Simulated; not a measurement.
# Ru2Li2Si2, PBE: a self-consistent calculation at fixed positions

Program: an electronic-structure code (development build), plane waves with its own PAW datasets. The cell is a known structure type with other elements put in, then strained and with its atoms displaced. It was generated, and needn't be a real material.

## Input

Lengths are in Å, energies in eV and positions fractional. Keys for the starting density, mixing and convergence are left out.

```yaml
crystal:
  lattice:
    - [3.671181, 0.015713, 0.018627]
    - [0.015713, 3.692212, 0.01229]
    - [0.030596, 0.020187, 6.028574]
  atoms:
    - { symbol: Ru, position: [0.757501, 0.252717, 0.998577] }
    - { symbol: Ru, position: [0.250714, 0.758114, 0.000615] }
    - { symbol: Li, position: [0.256428, 0.24682, 0.680969] }
    - { symbol: Li, position: [0.746339, 0.743884, 0.317367] }
    - { symbol: Si, position: [0.245292, 0.25155, 0.175448] }
    - { symbol: Si, position: [0.756757, 0.744095, 0.826032] }
kpoints:
  mp_grid: { grid: [5, 5, 3], shift: [0.0, 0.5, 0.5] }
magnetization:
  spin_polarized: false
scf:
  occupations: { method: fermi_dirac }
  lower_state_search: "off"
hamiltonian:
  pseudopotentials: { kind: paw }
  xc: pbe
basis:
  ecutwfc: 420
```

## Result

- Free energy: -13436.0506 eV per cell, -2239.3418 eV per atom (its zero depends on the PAW datasets)
- Energy extrapolated to zero smearing: -13436.0036 eV per cell
- Valence electrons: 46
- k-points at the start of the run: 38
- Spin: not polarised

Electrons near each atom are the smooth valence density's integral over a sphere (radii in Å: Ru 1.40, Li 1.40, Si 1.40). The spheres may overlap, only waves up to 11 Å⁻¹ are summed, and the values aren't ionic charges.

| Atom | Electrons |
|---|---|
| Ru 1 | 16.50 |
| Ru 2 | 16.49 |
| Li 3 | 2.96 |
| Li 4 | 2.97 |
| Si 5 | 5.21 |
| Si 6 | 5.27 |

Long-wave Fourier components of the smooth valence density, as its integral over the cell times exp(-iG·r), in electrons:

| h k l | d, Å | Re | Im |
|---|---|---|---|
| 0 0 1 | 6.028 | 28.8 | 0.05 |
| 0 1 0 | 3.692 | 0.26 | -0.02 |
| 1 0 0 | 3.671 | 0.49 | -0.01 |
| 0 1 1 | 3.158 | 1.73 | 0.09 |
| 1 0 1 | 3.150 | 1.68 | 0.01 |
| 0 1 -1 | 3.139 | -1.10 | -0.05 |
| 1 0 -1 | 3.121 | -0.65 | 0.03 |
| 0 0 2 | 3.014 | 15.7 | 0.09 |
| 1 1 0 | 2.614 | 12.1 | -1.12 |
| 1 -1 0 | 2.592 | -12.1 | -0.30 |
| 1 1 1 | 2.409 | 15.9 | -0.86 |
| 1 1 -1 | 2.388 | 16.0 | -0.94 |
| 1 -1 1 | 2.384 | -15.8 | -0.14 |
| 1 -1 -1 | 2.379 | -16.0 | -0.04 |

This state isn't known to be the ground state.
